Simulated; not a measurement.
# CuS, ωPBEh: a self-consistent calculation at fixed positions

Program: an electronic-structure code (development build), plane waves with its own PAW datasets. The cell is a known structure type with other elements put in, then strained and with its atoms displaced. It was generated, and needn't be a real material.

## Input

Lengths are in Å, energies in eV and positions fractional. Keys for the starting density, mixing and convergence are left out.

```yaml
crystal:
  lattice:
    - [-0.109685, 2.640399, 2.487528]
    - [2.418654, -0.083678, 2.461521]
    - [2.344923, 2.540662, -0.009948]
  atoms:
    - { symbol: Cu, position: [0.045678, 0.923251, 0.960255] }
    - { symbol: S, position: [0.508063, 0.516135, 0.46935] }
kpoints:
  mp_grid: { grid: [4, 4, 4], shift: [0, 0, 0] }
magnetization:
  spin_polarized: false
scf:
  occupations: { method: fermi_dirac }
hamiltonian:
  pseudopotentials: { kind: paw }
  xc: wpbeh
basis:
  ecutwfc: 420
```

## Result

The hybrid ran on the mesh above. Its free energy and density were then corrected to a 6×6×6 mesh, by adding the change that a PBE run showed between the two meshes.

- Free energy: -7527.5053 eV per cell, -3763.7526 eV per atom (its zero depends on the PAW datasets)
- Valence electrons: 25
- k-points at the start of the run: 36
- Spin: not polarised

Electrons near each atom are the smooth valence density's integral over a sphere (radii in Å: Cu 1.40, S 1.32). The spheres may overlap, only waves up to 11 Å⁻¹ are summed, and the values aren't ionic charges.

| Atom | Electrons |
|---|---|
| Cu 1 | 18.53 |
| S 2 | 5.32 |

Long-wave Fourier components of the smooth valence density, as the integral over the cell of the density times exp(-iG·r), in electrons:

| h k l | d, Å | Re | Im |
|---|---|---|---|
| 1 0 0 | 2.989 | 11.4 | -4.01 |
| 0 1 0 | 2.947 | 10.3 | 6.99 |
| 0 0 1 | 2.839 | 11.5 | 3.07 |
| 1 1 1 | 2.822 | 10.4 | 6.03 |
| 1 0 1 | 2.627 | 15.6 | -0.24 |
| 1 1 0 | 2.479 | 14.6 | 2.33 |
| 0 1 1 | 2.432 | 11.3 | 8.92 |
| 1 -1 0 | 1.853 | 8.20 | -7.46 |
| 2 1 1 | 1.808 | 10.8 | 1.65 |
| 0 1 -1 | 1.798 | 10.6 | 2.30 |
| 1 0 -1 | 1.749 | 9.08 | -5.30 |
| 1 2 1 | 1.724 | 6.31 | 8.03 |
| 1 1 2 | 1.724 | 8.03 | 6.52 |
| 2 0 1 | 1.602 | 8.76 | -2.99 |

This state isn't known to be the ground state.
